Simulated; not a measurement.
# Ge4Zr2Be4, r2SCAN: a self-consistent calculation at fixed positions

Program: an electronic-structure code (development build), plane waves with its own PAW datasets. The cell is a known structure type with other elements put in, then strained and with its atoms displaced. It was generated, and needn't be a real material.

## Input

Lengths are in Å, energies in eV and positions fractional. Keys for the starting density, mixing and convergence are left out.

```yaml
crystal:
  lattice:
    - [3.950104, -0.005241, 0.005816]
    - [-0.005241, 3.930254, 0.007382]
    - [0.014351, 0.018216, 9.760348]
  atoms:
    - { symbol: Ge, position: [0.276382, 0.254817, 0.370499] }
    - { symbol: Ge, position: [0.765816, 0.704751, 0.665539] }
    - { symbol: Zr, position: [0.27165, 0.223148, 0.730948] }
    - { symbol: Zr, position: [0.775014, 0.732152, 0.256968] }
    - { symbol: Be, position: [0.263731, 0.297889, 0.070543] }
    - { symbol: Be, position: [0.731934, 0.715984, 0.885859] }
    - { symbol: Ge, position: [0.760975, 0.270371, 0.984415] }
    - { symbol: Ge, position: [0.202819, 0.761112, 0.984247] }
    - { symbol: Be, position: [0.759412, 0.245656, 0.503624] }
    - { symbol: Be, position: [0.210187, 0.790273, 0.512992] }
kpoints:
  mp_grid: { grid: [5, 5, 2], shift: [0.0, 0.0, 0.5] }
magnetization:
  spin_polarized: false
scf:
  occupations: { method: methfessel_paxton, width: 0.0334 }
  lower_state_search: "off"
hamiltonian:
  pseudopotentials: { kind: paw }
  xc: r2scan
basis:
  ecutwfc: 500
```

## Result

- Free energy: -25973.0604 eV per cell, -2597.3060 eV per atom (its zero depends on the PAW datasets)
- Energy extrapolated to zero smearing: -25973.0603 eV per cell
- Valence electrons: 88
- k-points at the start of the run: 25
- Spin: not polarised

Electrons near each atom are the smooth valence density's integral over a sphere (radii in Å: Ge 1.40, Zr 1.40, Be 1.31). The spheres may overlap, only waves up to 11 Å⁻¹ are summed, and the values aren't ionic charges.

| Atom | Electrons |
|---|---|
| Ge 1 | 13.14 |
| Ge 2 | 13.30 |
| Zr 3 | 9.94 |
| Zr 4 | 9.75 |
| Be 5 | 2.48 |
| Be 6 | 2.70 |
| Ge 7 | 13.49 |
| Ge 8 | 13.49 |
| Be 9 | 1.85 |
| Be 10 | 1.88 |

Long-wave Fourier components of the smooth valence density, as its integral over the cell times exp(-iG·r), in electrons:

| h k l | d, Å | Re | Im |
|---|---|---|---|
| 0 0 1 | 9.760 | 8.27 | 5.00 |
| 0 0 2 | 4.880 | 3.00 | 4.88 |
| 1 0 0 | 3.950 | 3.54 | 0.54 |
| 0 1 0 | 3.930 | -3.94 | -0.33 |
| 1 0 1 | 3.665 | 0.36 | 3.15 |
| 1 0 -1 | 3.658 | 7.98 | 2.23 |
| 0 1 1 | 3.651 | -3.33 | 2.28 |
| 0 1 -1 | 3.641 | 4.02 | 3.06 |
| 0 0 3 | 3.253 | 39.0 | 0.05 |
| 1 0 2 | 3.075 | 18.0 | -5.80 |
| 0 1 2 | 3.067 | 15.5 | -2.86 |
| 1 0 -2 | 3.066 | -11.8 | -2.70 |
| 0 1 -2 | 3.055 | -14.4 | -6.17 |
| 1 -1 0 | 2.790 | 10.2 | -11.9 |

This state isn't known to be the ground state.
